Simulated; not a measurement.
# S4Nb2Sn2, PBEsol with spin-orbit coupling: a self-consistent calculation at fixed positions

Program: an electronic-structure code (development build), plane waves with its own PAW datasets. The cell is strained, with displaced atoms. It was generated, and needn't be a real material.

## Input

Lengths are in Å, energies in eV and positions fractional. Keys for the starting density, mixing and convergence are left out.

```yaml
crystal:
  lattice:
    - [3.371209, 0.029906, -0.06207]
    - [-1.659705, 2.927828, 0.071762]
    - [-0.324356, 0.245748, 17.411392]
  atoms:
    - { symbol: S, position: [0.976379, 0.007696, 0.159252] }
    - { symbol: S, position: [0.995456, 0.989543, 0.661032] }
    - { symbol: S, position: [0.0082, 0.001205, 0.337886] }
    - { symbol: S, position: [0.007253, 0.00265, 0.839188] }
    - { symbol: Nb, position: [0.344304, 0.664518, 0.252818], spin: 1, spin_axis: [-0.01862, 0.01411, 0.99973] }
    - { symbol: Nb, position: [0.672813, 0.360809, 0.7483], spin: 1, spin_axis: [-0.01862, 0.01411, 0.99973] }
    - { symbol: Sn, position: [0.008807, 0.000368, 0.99894] }
    - { symbol: Sn, position: [0.000492, 0.991739, 0.495312] }
kpoints:
  mp_grid: { grid: [6, 6, 1], shift: [0.0, 0.0, 0.0] }
magnetization:
  noncollinear: true
  spin_orbit: true
scf:
  occupations: { method: fermi_dirac }
hamiltonian:
  pseudopotentials: { kind: paw_fr }
  xc: pbesol
basis:
  ecutwfc: 420
```

## Result

- Free energy: -24443.6628 eV per cell, -3055.4579 eV per atom (its zero depends on the PAW datasets)
- Energy extrapolated to zero smearing: -24443.6179 eV per cell
- Valence electrons: 78
- k-points at the start of the run: 36
- Spin: spinor wavefunctions, with every site's spin moment under 0.01 μB

Electrons near each atom are the smooth valence density's integral over a sphere (radii in Å: S 1.32, Nb 1.40, Sn 1.40). The spheres may overlap, only waves up to 11 Å⁻¹ are summed, and the values aren't ionic charges.

| Atom | Electrons |
|---|---|
| S 1 | 5.39 |
| S 2 | 5.47 |
| S 3 | 5.52 |
| S 4 | 5.43 |
| Nb 5 | 11.46 |
| Nb 6 | 11.47 |
| Sn 7 | 12.07 |
| Sn 8 | 12.07 |

Long-wave Fourier components of the smooth valence density, as the integral over the cell of the density times exp(-iG·r), in electrons:

| h k l | d, Å | Re | Im |
|---|---|---|---|
| 0 0 1 | 17.397 | -0.26 | -0.30 |
| 0 0 2 | 8.699 | -7.43 | 1.01 |
| 0 0 3 | 5.799 | 0.97 | -0.85 |
| 0 0 4 | 4.349 | 29.1 | 1.08 |
| 0 0 5 | 3.479 | -1.31 | -1.01 |
| 1 0 0 | 2.947 | 19.2 | 0.11 |
| 0 1 0 | 2.942 | 18.3 | 0.99 |
| 1 0 -1 | 2.915 | 11.1 | -0.66 |
| 0 1 1 | 2.914 | 10.6 | -1.66 |
| 1 -1 0 | 2.901 | 20.1 | -0.77 |
| 0 0 6 | 2.900 | 12.5 | 2.22 |
| 1 0 1 | 2.897 | -10.8 | 0.24 |
| 0 1 -1 | 2.887 | -10.1 | 0.38 |
| 1 -1 -1 | 2.883 | -12.1 | 0.12 |

This state isn't known to be the ground state.
